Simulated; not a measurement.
# Si2CeIr2, r2SCAN0: a self-consistent calculation at fixed positions

Program: an electronic-structure code (development build), plane waves with its own PAW datasets. The cell is a known structure type with other elements put in, at an estimated volume. It was generated, and needn't be a real material.

## Input

Lengths are in Å, energies in eV and positions fractional. Keys for the starting density, mixing and convergence are left out.

```yaml
crystal:
  lattice:
    - [0.0, 4.119843, 0.0]
    - [4.119843, 0.0, 0.0]
    - [2.059922, 2.059922, -5.045153]
  atoms:
    - { symbol: Si, position: [0.375, 0.375, 0.25] }
    - { symbol: Si, position: [0.625, 0.625, 0.75] }
    - { symbol: Ce, position: [0.0, 0.0, 0.0] }
    - { symbol: Ir, position: [0.75, 0.25, 0.5] }
    - { symbol: Ir, position: [0.25, 0.75, 0.5] }
kpoints:
  mp_grid: { grid: [3, 3, 2], shift: [0, 0, 0] }
magnetization:
  spin_polarized: false
scf:
  occupations: { method: fermi_dirac }
hamiltonian:
  pseudopotentials: { kind: paw }
  xc: r2scan0
basis:
  ecutwfc: 500
```

## Result

The hybrid ran on the mesh above. Its free energy and density were then corrected to a 5×5×4 mesh, by adding the change that an r2SCAN run showed between the two meshes.

- Free energy: -31761.8215 eV per cell, -6352.3643 eV per atom (its zero depends on the PAW datasets)
- Valence electrons: 54
- k-points at the start of the run: 8
- Spin: not polarised

Electrons near each atom are the smooth valence density's integral over a sphere (radii in Å: Si 1.40, Ce 1.40, Ir 1.40). The spheres may overlap, only waves up to 11 Å⁻¹ are summed, and the values aren't ionic charges.

| Atom | Electrons |
|---|---|
| Si 1 | 3.95 |
| Si 2 | 3.95 |
| Ce 3 | 9.19 |
| Ir 4 | 16.28 |
| Ir 5 | 16.28 |

Long-wave Fourier components of the smooth valence density, as its integral over the cell times exp(-iG·r), in electrons:

| h k l | d, Å | Re | Im |
|---|---|---|---|
| 0 0 1 | 5.045 | -19.7 | 0.00 |
| 0 1 0 | 3.814 | 3.73 | 0.00 |
| 0 1 1 | 3.814 | 3.73 | 0.00 |
| 1 0 0 | 3.814 | 3.73 | 0.00 |
| 1 0 1 | 3.814 | 3.73 | 0.00 |
| 1 1 1 | 2.913 | -13.4 | 0.00 |
| 1 -1 0 | 2.913 | -13.4 | 0.00 |
| 0 1 2 | 2.605 | 4.20 | 0.00 |
| 0 1 -1 | 2.605 | 4.18 | 0.00 |
| 1 0 2 | 2.605 | 4.20 | 0.00 |
| 1 0 -1 | 2.605 | 4.18 | 0.00 |
| 1 1 0 | 2.523 | 19.3 | 0.00 |
| 1 1 2 | 2.523 | 19.3 | 0.00 |
| 1 -1 1 | 2.523 | 19.3 | 0.00 |

This state isn't known to be the ground state.
